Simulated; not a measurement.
# Te6Rb2Hf2Ag2, a composed functional: a self-consistent calculation at fixed positions

Program: an electronic-structure code (development build), plane waves with its own PAW datasets. The cell is a known structure type with other elements put in, at an estimated volume, with no exact symmetry. It was generated, and needn't be a real material.

## Input

Lengths are in Å, energies in eV and positions fractional. Keys for the starting density, mixing and convergence are left out.

```yaml
crystal:
  lattice:
    - [9.18588569, -0.00928018, -0.12594123]
    - [-0.00434891, 4.122049, 0.11220984]
    - [-4.20555642, 0.27328267, 10.6356444]
  atoms:
    - { symbol: Te, position: [0.103554, 0.714062, 0.85789] }
    - { symbol: Te, position: [0.88956, 0.270158, 0.131185] }
    - { symbol: Rb, position: [0.742613, 0.231178, 0.70191] }
    - { symbol: Rb, position: [0.268803, 0.754869, 0.284214] }
    - { symbol: Te, position: [0.44962, 0.225823, 0.121212] }
    - { symbol: Te, position: [0.553152, 0.735743, 0.885467] }
    - { symbol: Hf, position: [0.72199, 0.756568, 0.172219] }
    - { symbol: Hf, position: [0.285012, 0.249394, 0.834625] }
    - { symbol: Te, position: [0.722392, 0.739449, 0.425009] }
    - { symbol: Te, position: [0.283656, 0.187704, 0.577162] }
    - { symbol: Ag, position: [0.08212, 0.719952, 0.59962] }
    - { symbol: Ag, position: [0.93251, 0.225182, 0.400493] }
kpoints:
  mp_grid: { grid: [2, 5, 2], shift: [0.0, 0.5, 0.5] }
magnetization:
  spin_polarized: false
scf:
  occupations: { method: fermi_dirac, width: 0.1372 }
  lower_state_search: "off"
hamiltonian:
  pseudopotentials: { kind: paw }
  xc: { exchange: r2scan, correlation: pbesol }
basis:
  ecutwfc: 500
```

## Result

- Free energy: -95320.9364 eV per cell, -7943.4114 eV per atom (its zero depends on the PAW datasets)
- Energy extrapolated to zero smearing: -95320.9255 eV per cell
- Valence electrons: 204
- k-points at the start of the run: 10
- Spin: not polarised

Electrons near each atom are the smooth valence density's integral over a sphere (radii in Å: Te 1.40, Rb 1.40, Hf 1.40, Ag 1.40). The spheres may overlap, only waves up to 11 Å⁻¹ are summed, and the values aren't ionic charges.

| Atom | Electrons |
|---|---|
| Te 1 | 14.32 |
| Te 2 | 14.30 |
| Rb 3 | 7.47 |
| Rb 4 | 7.47 |
| Te 5 | 14.19 |
| Te 6 | 14.18 |
| Hf 7 | 23.79 |
| Hf 8 | 23.78 |
| Te 9 | 14.17 |
| Te 10 | 14.16 |
| Ag 11 | 18.04 |
| Ag 12 | 18.00 |

Long-wave Fourier components of the smooth valence density, as its integral over the cell times exp(-iG·r), in electrons:

| h k l | d, Å | Re | Im |
|---|---|---|---|
| 0 0 1 | 10.566 | 5.79 | -0.30 |
| 1 0 0 | 8.495 | 10.3 | -0.36 |
| 1 0 -1 | 8.353 | -87.7 | 0.32 |
| 1 0 1 | 5.652 | 24.6 | 0.91 |
| 1 0 -2 | 5.528 | -9.60 | -0.04 |
| 0 0 2 | 5.283 | -10.6 | -0.59 |
| 2 0 -1 | 4.592 | -18.8 | 1.81 |
| 2 0 0 | 4.247 | -29.3 | 1.59 |
| 2 0 -2 | 4.176 | 16.1 | -3.59 |
| 0 1 0 | 4.118 | 1.58 | 0.69 |
| 0 1 1 | 3.907 | 1.24 | -5.00 |
| 1 0 2 | 3.873 | 20.3 | 0.27 |
| 1 0 -3 | 3.806 | -28.6 | 4.76 |
| 0 1 -1 | 3.770 | -10.4 | 2.23 |

This state isn't known to be the ground state.
